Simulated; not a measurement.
# Zn6V2N8, PBE: a self-consistent calculation at fixed positions

Program: an electronic-structure code (development build), plane waves with its own PAW datasets. The cell is a known structure type with other elements put in, at an estimated volume. It was generated, and needn't be a real material.

## Input

Lengths are in Å, energies in eV and positions fractional. Keys for the starting density, mixing and convergence are left out.

```yaml
crystal:
  lattice:
    - [6.54469, 0.0, 0.0]
    - [0.0, 5.669266, 0.0]
    - [0.0, 0.0, 5.308004]
  atoms:
    - { symbol: Zn, position: [0.2512, 0.8455, 0.6592] }
    - { symbol: Zn, position: [0.2488, 0.1545, 0.1592] }
    - { symbol: Zn, position: [0.7488, 0.8455, 0.6592] }
    - { symbol: Zn, position: [0.7512, 0.1545, 0.1592] }
    - { symbol: Zn, position: [0.0, 0.3205, 0.6775] }
    - { symbol: Zn, position: [0.5, 0.6795, 0.1775] }
    - { symbol: V, position: [0.0, 0.674, 0.16] }
    - { symbol: V, position: [0.5, 0.326, 0.66] }
    - { symbol: "N", position: [0.752, 0.842, 0.025] }
    - { symbol: "N", position: [0.748, 0.158, 0.525] }
    - { symbol: "N", position: [0.248, 0.842, 0.025] }
    - { symbol: "N", position: [0.252, 0.158, 0.525] }
    - { symbol: "N", position: [0.0, 0.295, 0.104] }
    - { symbol: "N", position: [0.5, 0.705, 0.604] }
    - { symbol: "N", position: [0.0, 0.68, 0.59] }
    - { symbol: "N", position: [0.5, 0.32, 0.09] }
kpoints:
  mp_grid: { grid: [3, 3, 4], shift: [0.0, 0.5, 0.5] }
magnetization:
  spin_polarized: false
scf:
  occupations: { method: fermi_dirac, width: 0.1356 }
  lower_state_search: "off"
hamiltonian:
  pseudopotentials: { kind: paw }
  xc: pbe
basis:
  ecutwfc: 420
```

## Result

- Free energy: -28806.2850 eV per cell, -1800.3928 eV per atom (its zero depends on the PAW datasets)
- Energy extrapolated to zero smearing: -28806.0333 eV per cell
- Valence electrons: 138
- k-points at the start of the run: 8
- Spin: not polarised

Electrons near each atom are the smooth valence density's integral over a sphere (radii in Å: Zn 1.40, V 1.40, N 1.02). The spheres may overlap, only waves up to 11 Å⁻¹ are summed, and the values aren't ionic charges.

| Atom | Electrons |
|---|---|
| Zn 1 | 12.41 |
| Zn 2 | 12.41 |
| Zn 3 | 12.41 |
| Zn 4 | 12.41 |
| Zn 5 | 11.45 |
| Zn 6 | 11.45 |
| V 7 | 12.12 |
| V 8 | 12.12 |
| N 9 | 4.85 |
| N 10 | 4.85 |
| N 11 | 4.85 |
| N 12 | 4.85 |
| N 13 | 4.85 |
| N 14 | 4.85 |
| N 15 | 4.76 |
| N 16 | 4.76 |

Long-wave Fourier components of the smooth valence density, as its integral over the cell times exp(-iG·r), in electrons:

| h k l | d, Å | Re | Im |
|---|---|---|---|
| 0 1 0 | 5.669 | 8.17 | 0.00 |
| 1 1 0 | 4.285 | 0.00 | -0.42 |
| 1 -1 0 | 4.285 | 0.00 | 0.42 |
| 1 0 1 | 4.123 | 1.99 | -0.15 |
| 1 0 -1 | 4.123 | 1.99 | 0.15 |
| 0 1 1 | 3.875 | -3.10 | 0.82 |
| 0 1 -1 | 3.875 | 3.10 | 0.82 |
| 1 1 1 | 3.334 | 0.26 | -0.56 |
| 1 1 -1 | 3.334 | 0.26 | 0.56 |
| 1 -1 1 | 3.334 | 0.26 | -0.56 |
| 1 -1 -1 | 3.334 | 0.26 | 0.56 |
| 2 0 0 | 3.272 | -0.10 | 0.00 |
| 0 2 0 | 2.835 | -46.2 | 0.00 |
| 2 1 0 | 2.834 | -44.3 | 0.00 |

This state isn't known to be the ground state.
